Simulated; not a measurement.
# C2Pb2Cl2O4, revPBE: a self-consistent calculation at fixed positions

Program: an electronic-structure code (development build), plane waves with its own PAW datasets. The cell is a crystal's, with a point defect. It was generated, and needn't be a real material.

## Input

Lengths are in Å, energies in eV and positions fractional. Keys for the starting density, mixing and convergence are left out.

```yaml
crystal:
  lattice:
    - [3.113559, 3.211976, -0.090755]
    - [2.864174, -2.95963, -0.219243]
    - [1.353943, -0.168822, -9.578759]
  atoms:
    - { symbol: C, position: [0.617677, 0.3464, 0.492928] }
    - { symbol: C, position: [0.345619, 0.633341, 0.504658] }
    - { symbol: Pb, position: [0.297411, 0.242619, 0.882216] }
    - { symbol: Cl, position: [0.740053, 0.743541, 0.114973] }
    - { symbol: O, position: [0.786866, 0.315291, 0.59986] }
    - { symbol: O, position: [0.657507, 0.2143, 0.389803] }
    - { symbol: O, position: [0.202471, 0.679382, 0.388543] }
    - { symbol: O, position: [0.336724, 0.802444, 0.609508] }
    - { symbol: Cl, position: [0.794255, 0.761093, 0.770416] }
    - { symbol: Pb, position: [0.222859, 0.215655, 0.218063] }
kpoints:
  mp_grid: { grid: [4, 5, 2], shift: [0.0, 0.0, 0.0] }
magnetization:
  spin_polarized: false
scf:
  occupations: { method: fermi_dirac }
  lower_state_search: "off"
hamiltonian:
  pseudopotentials: { kind: paw }
  xc: revpbe
basis:
  ecutwfc: 420
```

## Result

- Free energy: -28775.0074 eV per cell, -2877.5007 eV per atom (its zero depends on the PAW datasets)
- Energy extrapolated to zero smearing: -28774.9930 eV per cell
- Valence electrons: 74
- k-points at the start of the run: 22
- Spin: not polarised

Electrons near each atom are the smooth valence density's integral over a sphere (radii in Å: C 1.06, Pb 1.40, Cl 1.28, O 0.95). The spheres may overlap, only waves up to 11 Å⁻¹ are summed, and the values aren't ionic charges.

| Atom | Electrons |
|---|---|
| C 1 | 5.31 |
| C 2 | 4.84 |
| Pb 3 | 11.69 |
| Cl 4 | 6.18 |
| O 5 | 5.78 |
| O 6 | 6.00 |
| O 7 | 5.81 |
| O 8 | 5.79 |
| Cl 9 | 6.08 |
| Pb 10 | 11.72 |

Long-wave Fourier components of the smooth valence density, as its integral over the cell times exp(-iG·r), in electrons:

| h k l | d, Å | Re | Im |
|---|---|---|---|
| 0 0 1 | 9.488 | -7.96 | -2.12 |
| 0 0 2 | 4.744 | -2.45 | 2.52 |
| 1 0 0 | 4.444 | -6.75 | -9.54 |
| 1 0 1 | 4.209 | -1.09 | -6.22 |
| 0 1 0 | 4.065 | -2.26 | -9.38 |
| 0 1 1 | 3.984 | 0.22 | -4.56 |
| 1 0 -1 | 3.863 | 8.56 | -2.02 |
| 0 1 -1 | 3.530 | 9.24 | -3.05 |
| 1 0 2 | 3.440 | 2.40 | 1.43 |
| 0 1 2 | 3.377 | 3.62 | 1.63 |
| 0 0 3 | 3.163 | -8.91 | 6.48 |
| 1 0 -2 | 3.077 | -13.1 | 5.68 |
| 1 -1 0 | 3.075 | 3.93 | -4.41 |
| 1 -1 -1 | 2.968 | 22.4 | 0.08 |

This state isn't known to be the ground state.
